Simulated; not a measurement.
# K4Au15Zr8, a composed functional: a self-consistent calculation at fixed positions

Program: an electronic-structure code (development build), plane waves with its own PAW datasets. The cell is a crystal's, with a point defect. It was generated, and needn't be a real material.

## Input

Lengths are in Å, energies in eV and positions fractional. Keys for the starting density, mixing and convergence are left out.

```yaml
crystal:
  lattice:
    - [0.030016, 8.242254, 7.639026]
    - [4.105463, -4.171515, 3.890258]
    - [4.11205, 4.189816, -3.877586]
  atoms:
    - { symbol: K, position: [0.25799, 0.755789, 0.24928] }
    - { symbol: K, position: [0.74475, 0.257065, 0.745265] }
    - { symbol: K, position: [0.994746, 0.507582, 0.511912] }
    - { symbol: K, position: [0.503501, 0.987168, 0.002908] }
    - { symbol: Au, position: [0.117277, 0.114757, 0.182786] }
    - { symbol: Au, position: [0.6277, 0.614806, 0.681204] }
    - { symbol: Au, position: [0.883786, 0.185328, 0.128695] }
    - { symbol: Au, position: [0.458216, 0.478589, 0.239141] }
    - { symbol: Au, position: [0.967456, 0.978162, 0.736734] }
    - { symbol: Au, position: [0.027036, 0.735313, 0.964306] }
    - { symbol: Au, position: [0.530565, 0.227522, 0.462557] }
    - { symbol: Au, position: [0.370386, 0.082493, 0.654981] }
    - { symbol: Au, position: [0.870339, 0.551203, 0.135314] }
    - { symbol: Au, position: [0.134597, 0.134666, 0.580571] }
    - { symbol: Au, position: [0.635428, 0.614494, 0.063121] }
    - { symbol: Au, position: [0.218876, 0.527934, 0.779221] }
    - { symbol: Au, position: [0.709643, 0.011817, 0.270397] }
    - { symbol: Au, position: [0.273545, 0.303032, 0.021301] }
    - { symbol: Au, position: [0.775929, 0.797306, 0.519068] }
    - { symbol: Zr, position: [0.314308, 0.295304, 0.414482] }
    - { symbol: Zr, position: [0.801486, 0.815463, 0.902535] }
    - { symbol: Zr, position: [0.19938, 0.904859, 0.809581] }
    - { symbol: Zr, position: [0.698388, 0.411019, 0.29736] }
    - { symbol: Zr, position: [0.44241, 0.448403, 0.842562] }
    - { symbol: Zr, position: [0.942487, 0.938198, 0.340094] }
    - { symbol: Zr, position: [0.053028, 0.341014, 0.953856] }
    - { symbol: Zr, position: [0.553845, 0.845728, 0.444154] }
kpoints:
  mp_grid: { grid: [2, 3, 3], shift: [0.0, 0.0, 0.0] }
magnetization:
  spin_polarized: false
scf:
  occupations: { method: fermi_dirac }
  lower_state_search: "off"
hamiltonian:
  pseudopotentials: { kind: paw }
  xc: { exchange: b88, correlation: lyp }
basis:
  ecutwfc: 420
```

## Result

- Free energy: -237381.4128 eV per cell, -8791.9042 eV per atom (its zero depends on the PAW datasets)
- Energy extrapolated to zero smearing: -237381.1385 eV per cell
- Valence electrons: 417
- k-points at the start of the run: 10
- Spin: not polarised

Electrons near each atom are the smooth valence density's integral over a sphere (radii in Å: K 1.40, Au 1.40, Zr 1.40). The spheres may overlap, only waves up to 11 Å⁻¹ are summed, and the values aren't ionic charges.

| Atom | Electrons |
|---|---|
| K 1 | 7.99 |
| K 2 | 8.00 |
| K 3 | 7.99 |
| K 4 | 7.98 |
| Au 5 | 18.29 |
| Au 6 | 18.32 |
| Au 7 | 18.40 |
| Au 8 | 18.31 |
| Au 9 | 18.38 |
| Au 10 | 18.33 |
| Au 11 | 18.40 |
| Au 12 | 18.33 |
| Au 13 | 18.39 |
| Au 14 | 18.31 |
| Au 15 | 18.32 |
| Au 16 | 18.25 |
| Au 17 | 18.40 |
| Au 18 | 18.37 |
| Au 19 | 18.42 |
| Zr 20 | 10.39 |
| Zr 21 | 10.44 |
| Zr 22 | 10.35 |
| Zr 23 | 10.47 |
| Zr 24 | 10.38 |
| Zr 25 | 10.39 |
| Zr 26 | 10.49 |
| Zr 27 | 10.34 |

Long-wave Fourier components of the smooth valence density, as its integral over the cell times exp(-iG·r), in electrons:

| h k l | d, Å | Re | Im |
|---|---|---|---|
| 1 0 0 | 11.206 | 12.5 | 13.0 |
| 0 0 1 | 6.665 | 15.3 | -9.89 |
| 0 1 0 | 6.660 | 5.21 | -16.9 |
| 1 0 1 | 5.853 | 77.3 | -0.36 |
| 1 -1 0 | 5.827 | 93.8 | -11.6 |
| 0 1 -1 | 5.690 | -16.2 | 4.58 |
| 1 1 0 | 5.629 | -14.7 | 7.77 |
| 1 0 -1 | 5.611 | -0.32 | -18.8 |
| 2 0 0 | 5.603 | -4.21 | -14.9 |
| 1 -1 1 | 5.234 | 8.50 | 19.0 |
| 1 1 -1 | 4.927 | 18.4 | 3.38 |
| 2 0 1 | 4.394 | 11.7 | 5.43 |
| 2 -1 0 | 4.373 | -10.4 | 5.37 |
| 2 1 0 | 4.207 | 18.2 | -1.33 |

This state isn't known to be the ground state.
